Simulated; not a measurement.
# Cu2S2Fe2O2, PBE: a self-consistent calculation at fixed positions

Program: an electronic-structure code (development build), plane waves with its own PAW datasets. The cell is disordered. It was generated, and needn't be a real material.

## Input

Lengths are in Å, energies in eV and positions fractional. Keys for the starting density, mixing and convergence are left out.

```yaml
crystal:
  lattice:
    - [4.95469, 0.674418, 0.940585]
    - [-0.977444, 5.642602, -0.310115]
    - [0.607812, 0.370539, 4.952682]
  atoms:
    - { symbol: Cu, position: [0.394242, 0.360685, 0.466972] }
    - { symbol: Cu, position: [0.59899, 0.65565, 0.925414] }
    - { symbol: S, position: [0.806227, 0.118595, 0.552524] }
    - { symbol: S, position: [0.249049, 0.976923, 0.213735] }
    - { symbol: Fe, position: [0.958173, 0.555123, 0.294209] }
    - { symbol: Fe, position: [0.165384, 0.804768, 0.731549] }
    - { symbol: O, position: [0.604525, 0.837712, 0.361069] }
    - { symbol: O, position: [0.156486, 0.257693, 0.955143] }
kpoints:
  mp_grid: { grid: [4, 3, 4], shift: [0.5, 0.0, 0.0] }
magnetization:
  spin_polarized: false
scf:
  occupations: { method: fermi_dirac }
  lower_state_search: "off"
hamiltonian:
  pseudopotentials: { kind: paw }
  xc: pbe
basis:
  ecutwfc: 420
```

## Result

- Free energy: -25137.2549 eV per cell, -3142.1569 eV per atom (its zero depends on the PAW datasets)
- Energy extrapolated to zero smearing: -25136.9727 eV per cell
- Valence electrons: 94
- k-points at the start of the run: 24
- Spin: not polarised

Electrons near each atom are the smooth valence density's integral over a sphere (radii in Å: Cu 1.40, S 1.32, Fe 1.40, O 0.95). The spheres may overlap, only waves up to 11 Å⁻¹ are summed, and the values aren't ionic charges.

| Atom | Electrons |
|---|---|
| Cu 1 | 18.01 |
| Cu 2 | 18.01 |
| S 3 | 4.94 |
| S 4 | 5.01 |
| Fe 5 | 14.95 |
| Fe 6 | 14.93 |
| O 7 | 5.34 |
| O 8 | 5.32 |

Long-wave Fourier components of the smooth valence density, as its integral over the cell times exp(-iG·r), in electrons:

| h k l | d, Å | Re | Im |
|---|---|---|---|
| 0 1 0 | 5.729 | -18.9 | 16.0 |
| 1 0 0 | 4.830 | -6.45 | -10.3 |
| 0 0 1 | 4.755 | -8.07 | -0.70 |
| 1 0 1 | 4.083 | 7.50 | 3.81 |
| 1 -1 0 | 3.782 | 14.5 | -7.06 |
| 0 1 1 | 3.683 | -8.87 | 24.9 |
| 0 1 -1 | 3.635 | 11.6 | 6.48 |
| 1 1 0 | 3.609 | -5.40 | -2.49 |
| 1 -1 1 | 3.371 | 4.57 | 13.2 |
| 1 1 1 | 3.281 | 2.51 | -6.52 |
| 1 0 -1 | 2.959 | -6.04 | 12.9 |
| 0 2 0 | 2.864 | -11.8 | 3.25 |
| 1 -1 -1 | 2.670 | 5.62 | 2.08 |
| 1 1 -1 | 2.590 | -6.78 | -49.7 |

This state isn't known to be the ground state.
